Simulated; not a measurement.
# Mn4Y2, PBE: a self-consistent calculation at fixed positions

Program: an electronic-structure code (development build), plane waves with its own PAW datasets. The cell is a crystal's, with a point defect. It was generated, and needn't be a real material.

## Input

Lengths are in Å, energies in eV and positions fractional. Keys for the starting density, mixing and convergence are left out.

```yaml
crystal:
  lattice:
    - [0.010594, 3.825301, 3.786763]
    - [3.987545, 0.021136, 3.776222]
    - [3.934295, 3.76151, 0.074385]
  atoms:
    - { symbol: Mn, position: [0.976081, 0.911115, 0.051607] }
    - { symbol: "Y", position: [0.228291, 0.252765, 0.258266] }
    - { symbol: Mn, position: [0.570755, 0.666335, 0.642818] }
    - { symbol: "Y", position: [0.152242, 0.6331, 0.594173] }
    - { symbol: Mn, position: [0.610399, 0.682738, 0.093715] }
    - { symbol: Mn, position: [0.595408, 0.089979, 0.653424] }
kpoints:
  mp_grid: { grid: [4, 4, 4], shift: [0.0, 0.5, 0.0] }
magnetization:
  spin_polarized: false
scf:
  occupations: { method: fermi_dirac }
  lower_state_search: "off"
hamiltonian:
  pseudopotentials: { kind: paw }
  xc: pbe
basis:
  ecutwfc: 420
```

## Result

- Free energy: -23287.6802 eV per cell, -3881.2800 eV per atom (its zero depends on the PAW datasets)
- Energy extrapolated to zero smearing: -23287.4544 eV per cell
- Valence electrons: 82
- k-points at the start of the run: 32
- Spin: not polarised

Electrons near each atom are the smooth valence density's integral over a sphere (radii in Å: Mn 1.40, Y 1.40). The spheres may overlap, only waves up to 11 Å⁻¹ are summed, and the values aren't ionic charges.

| Atom | Electrons |
|---|---|
| Mn 1 | 14.12 |
| Y 2 | 8.94 |
| Mn 3 | 14.51 |
| Y 4 | 9.35 |
| Mn 5 | 14.60 |
| Mn 6 | 14.55 |

Long-wave Fourier components of the smooth valence density, as its integral over the cell times exp(-iG·r), in electrons:

| h k l | d, Å | Re | Im |
|---|---|---|---|
| 1 1 1 | 4.458 | -1.41 | -3.20 |
| 1 0 0 | 4.442 | -13.6 | 8.70 |
| 0 1 0 | 4.421 | 4.59 | 20.4 |
| 0 0 1 | 4.342 | 0.71 | 5.85 |
| 0 1 1 | 3.955 | 2.91 | 9.02 |
| 1 0 1 | 3.782 | 4.26 | -7.86 |
| 1 1 0 | 3.743 | -3.01 | 1.14 |
| 1 -1 0 | 2.749 | 15.9 | 7.59 |
| 1 2 1 | 2.742 | 5.75 | 2.13 |
| 1 1 2 | 2.718 | 9.39 | 2.06 |
| 1 0 -1 | 2.696 | 16.9 | 15.6 |
| 2 1 1 | 2.691 | 17.6 | 7.87 |
| 0 1 -1 | 2.631 | 7.35 | 6.28 |
| 0 2 1 | 2.376 | 13.4 | 19.7 |

This state isn't known to be the ground state.
